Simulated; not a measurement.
# Ta2S4Ti2, r2SCAN with spin-orbit coupling: a self-consistent calculation at fixed positions

Program: an electronic-structure code (development build), plane waves with its own PAW datasets. The cell is a known structure type with other elements put in, at an estimated volume. It was generated, and needn't be a real material.

## Input

Lengths are in Å, energies in eV and positions fractional. Keys for the starting density, mixing and convergence are left out.

```yaml
crystal:
  lattice:
    - [1.592539, 2.758354, 0.0]
    - [-1.592539, 2.758354, 0.0]
    - [0.0, 0.0, 16.798327]
  atoms:
    - { symbol: Ta, position: [0.3333, 0.3334, 0.25] }
    - { symbol: Ta, position: [0.6666, 0.6667, 0.75] }
    - { symbol: S, position: [0.0, 0.0, 0.1606] }
    - { symbol: S, position: [0.0, 0.0, 0.6606] }
    - { symbol: S, position: [0.0, 0.0, 0.3394] }
    - { symbol: S, position: [0.0, 0.0, 0.8394] }
    - { symbol: Ti, position: [0.0, 0.0, 0.0], spin: 1, spin_axis: [0.0, 0.0, 1.0] }
    - { symbol: Ti, position: [0.0, 0.0, 0.5], spin: 1, spin_axis: [0.0, 0.0, 1.0] }
kpoints:
  mp_grid: { grid: [6, 6, 1], shift: [0.0, 0.0, 0.0] }
magnetization:
  noncollinear: true
  spin_orbit: true
scf:
  occupations: { method: methfessel_paxton, width: 0.2284 }
hamiltonian:
  pseudopotentials: { kind: paw_fr }
  xc: r2scan
basis:
  ecutwfc: 500
```

## Result

- Free energy: -28475.8398 eV per cell, -3559.4800 eV per atom (its zero depends on the PAW datasets)
- Energy extrapolated to zero smearing: -28475.8401 eV per cell
- Valence electrons: 74
- k-points at the start of the run: 21
- Spin: spinor wavefunctions
- Total spin moment of the cell: about (0.0, 0.0, 4.0) μB

Electrons near each atom are the smooth valence density's integral over a sphere (radii in Å: Ta 1.40, S 1.32, Ti 1.40). The spheres may overlap, only waves up to 11 Å⁻¹ are summed, and the values aren't ionic charges. The spin moments are the program's own, under a smooth weight round each atom that overlaps its neighbours', so an atom can show some of a neighbour's spin and they needn't add up to the total.

| Atom | Electrons | Spin moment (x, y, z), μB |
|---|---|---|
| Ta 1 | 11.78 | 0.00, 0.00, 0.02 |
| Ta 2 | 11.78 | 0.00, 0.00, 0.02 |
| S 3 | 5.74 | 0.00, 0.00, 0.00 |
| S 4 | 5.74 | 0.00, 0.00, 0.00 |
| S 5 | 5.74 | 0.00, 0.00, 0.00 |
| S 6 | 5.74 | 0.00, 0.00, 0.00 |
| Ti 7 | 10.52 | 0.00, 0.00, 1.25 |
| Ti 8 | 10.52 | 0.00, 0.00, 1.25 |

Long-wave Fourier components of the smooth valence density, as its integral over the cell times exp(-iG·r), in electrons:

| h k l | d, Å | Re | Im |
|---|---|---|---|
| 0 0 2 | 8.399 | -10.8 | 0.00 |
| 0 0 4 | 4.200 | 26.0 | 0.00 |
| 0 0 6 | 2.800 | 10.9 | 0.00 |
| 0 1 0 | 2.758 | 16.5 | 0.00 |
| 1 0 0 | 2.758 | 16.5 | 0.00 |
| 1 1 0 | 2.758 | 16.5 | 0.00 |
| 0 1 1 | 2.722 | -10.1 | 0.00 |
| 0 1 -1 | 2.722 | 10.1 | 0.00 |
| 1 0 1 | 2.722 | -10.1 | 0.00 |
| 1 0 -1 | 2.722 | 10.1 | 0.00 |
| 1 1 1 | 2.722 | 10.1 | 0.00 |
| 1 1 -1 | 2.722 | -10.1 | 0.00 |
| 0 1 2 | 2.621 | 14.9 | 0.00 |
| 0 1 -2 | 2.621 | 14.9 | 0.00 |

This state isn't known to be the ground state.
